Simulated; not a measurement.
# Ag2Cl2N2H6, PBE with spin-orbit coupling: a self-consistent calculation at fixed positions

Program: an electronic-structure code (development build), plane waves with its own PAW datasets. The cell is a known structure type with other elements put in, at an estimated volume. It was generated, and needn't be a real material.

## Input

Lengths are in Å, energies in eV and positions fractional. Keys for the starting density, mixing and convergence are left out.

```yaml
crystal:
  lattice:
    - [4.109892, 0.0, 0.0]
    - [0.0, 5.756456, 0.0]
    - [-0.870535, 0.0, 6.565448]
  atoms:
    - { symbol: Ag, position: [0.66743, 0.25, 0.03322] }
    - { symbol: Ag, position: [0.33257, 0.75, 0.96678] }
    - { symbol: Cl, position: [0.0431, 0.25, 0.76817] }
    - { symbol: Cl, position: [0.9569, 0.75, 0.23183] }
    - { symbol: "N", position: [0.4612, 0.25, 0.315] }
    - { symbol: "N", position: [0.5388, 0.75, 0.685] }
    - { symbol: H, position: [0.633923, 0.25, 0.436314] }
    - { symbol: H, position: [0.366077, 0.75, 0.563686] }
    - { symbol: H, position: [0.335108, 0.398626, 0.313801] }
    - { symbol: H, position: [0.664892, 0.898626, 0.686199] }
    - { symbol: H, position: [0.664892, 0.601374, 0.686199] }
    - { symbol: H, position: [0.335108, 0.101374, 0.313801] }
kpoints:
  mp_grid: { grid: [5, 3, 3], shift: [0.5, 0.5, 0.5] }
magnetization:
  noncollinear: true
  spin_orbit: true
scf:
  occupations: { method: gaussian, width: 0.0217 }
hamiltonian:
  pseudopotentials: { kind: paw_fr }
  xc: pbe
basis:
  ecutwfc: 420
```

## Result

- Free energy: -18212.7856 eV per cell, -1517.7321 eV per atom (its zero depends on the PAW datasets)
- Energy extrapolated to zero smearing: -18212.7856 eV per cell
- Valence electrons: 68
- k-points at the start of the run: 16
- Spin: spinor wavefunctions, with every site's spin moment under 0.01 μB

Electrons near each atom are the smooth valence density's integral over a sphere (radii in Å: Ag 1.40, Cl 1.28, N 1.02, H 0.66). The spheres may overlap, only waves up to 11 Å⁻¹ are summed, and the values aren't ionic charges.

| Atom | Electrons |
|---|---|
| Ag 1 | 18.01 |
| Ag 2 | 18.01 |
| Cl 3 | 6.20 |
| Cl 4 | 6.20 |
| N 5 | 5.55 |
| N 6 | 5.55 |
| H 7 | 0.99 |
| H 8 | 0.99 |
| H 9 | 0.98 |
| H 10 | 0.98 |
| H 11 | 0.98 |
| H 12 | 0.98 |

Long-wave Fourier components of the smooth valence density, as its integral over the cell times exp(-iG·r), in electrons:

| h k l | d, Å | Re | Im |
|---|---|---|---|
| 0 0 1 | 6.565 | 28.6 | 0.00 |
| 0 1 1 | 4.328 | -6.17 | 0.00 |
| 0 1 -1 | 4.328 | 6.17 | 0.00 |
| 1 0 0 | 4.074 | -15.8 | 0.00 |
| 1 0 -1 | 3.686 | -12.8 | 0.00 |
| 1 1 0 | 3.326 | 19.2 | 0.00 |
| 1 -1 0 | 3.326 | -19.2 | 0.00 |
| 0 0 2 | 3.283 | 10.9 | 0.00 |
| 1 0 1 | 3.274 | -4.28 | 0.00 |
| 1 1 -1 | 3.104 | 5.12 | 0.00 |
| 1 -1 -1 | 3.104 | -5.12 | 0.00 |
| 0 2 0 | 2.878 | -38.4 | 0.00 |
| 0 1 2 | 2.852 | -1.88 | 0.00 |
| 0 1 -2 | 2.852 | 1.88 | 0.00 |

This state isn't known to be the ground state.
